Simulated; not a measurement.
# NiPt2O2, r2SCAN0: a self-consistent calculation at fixed positions

Program: an electronic-structure code (development build), plane waves with its own PAW datasets. The cell is a known structure type with other elements put in, at an estimated volume. It was generated, and needn't be a real material.

## Input

Lengths are in Å, energies in eV and positions fractional. Keys for the starting density, mixing and convergence are left out.

```yaml
crystal:
  lattice:
    - [2.75551655, 0.0, 0.0]
    - [-1.37775828, 2.38634955, 0.0]
    - [-1.37775828, 0.79545018, 7.56092216]
  atoms:
    - { symbol: Ni, position: [0.0, 0.0, 0.0], spin: 2.0 }
    - { symbol: Pt, position: [0.21395, 0.78605, 0.64185] }
    - { symbol: Pt, position: [0.78605, 0.21395, 0.35815] }
    - { symbol: O, position: [0.37589, 0.62411, 0.12767] }
    - { symbol: O, position: [0.62411, 0.37589, 0.87233] }
kpoints:
  mp_grid: { grid: [7, 7, 3], shift: [0, 0, 0] }
magnetization:
  spin_polarized: true
scf:
  occupations: { method: fermi_dirac }
hamiltonian:
  pseudopotentials: { kind: paw }
  xc: r2scan0
basis:
  ecutwfc: 500
```

## Result

- Free energy: -32040.7151 eV per cell, -6408.1430 eV per atom (its zero depends on the PAW datasets)
- Energy extrapolated to zero smearing: -32040.7102 eV per cell
- Valence electrons: 66
- k-points at the start of the run: 44
- Spin: collinear
- Total spin moment of the cell: about -0.8 μB

Electrons near each atom are the smooth valence density's integral over a sphere (radii in Å: Ni 1.38, Pt 1.40, O 0.95). The spheres may overlap, only waves up to 11 Å⁻¹ are summed, and the values aren't ionic charges. The spin moments are the program's own, from other spheres that don't overlap.

| Atom | Electrons | Spin moment, μB |
|---|---|---|
| Ni 1 | 19.47 | 1.41 |
| Pt 2 | 17.12 | -0.95 |
| Pt 3 | 17.12 | -0.95 |
| O 4 | 5.87 | -0.18 |
| O 5 | 5.87 | -0.18 |

Long-wave Fourier components of the smooth valence density, as its integral over the cell times exp(-iG·r), in electrons:

| h k l | d, Å | Re | Im |
|---|---|---|---|
| 0 0 1 | 7.561 | 4.28 | 0.00 |
| 0 0 2 | 3.780 | 9.24 | 0.00 |
| 0 0 3 | 2.520 | 22.5 | 0.00 |
| 0 1 0 | 2.373 | 10.4 | 0.00 |
| 1 0 0 | 2.373 | 10.4 | 0.00 |
| 1 -1 -1 | 2.373 | 10.4 | 0.00 |
| 0 1 1 | 2.335 | -2.78 | 0.00 |
| 1 0 -1 | 2.335 | -2.78 | 0.00 |
| 1 -1 0 | 2.335 | -2.79 | 0.00 |
| 0 1 -1 | 2.200 | 13.6 | 0.00 |
| 1 0 1 | 2.200 | 13.6 | 0.00 |
| 1 -1 -2 | 2.200 | 13.6 | 0.00 |
| 0 1 2 | 2.112 | 28.4 | 0.00 |
| 1 0 -2 | 2.112 | 28.4 | 0.00 |

This state isn't known to be the ground state.
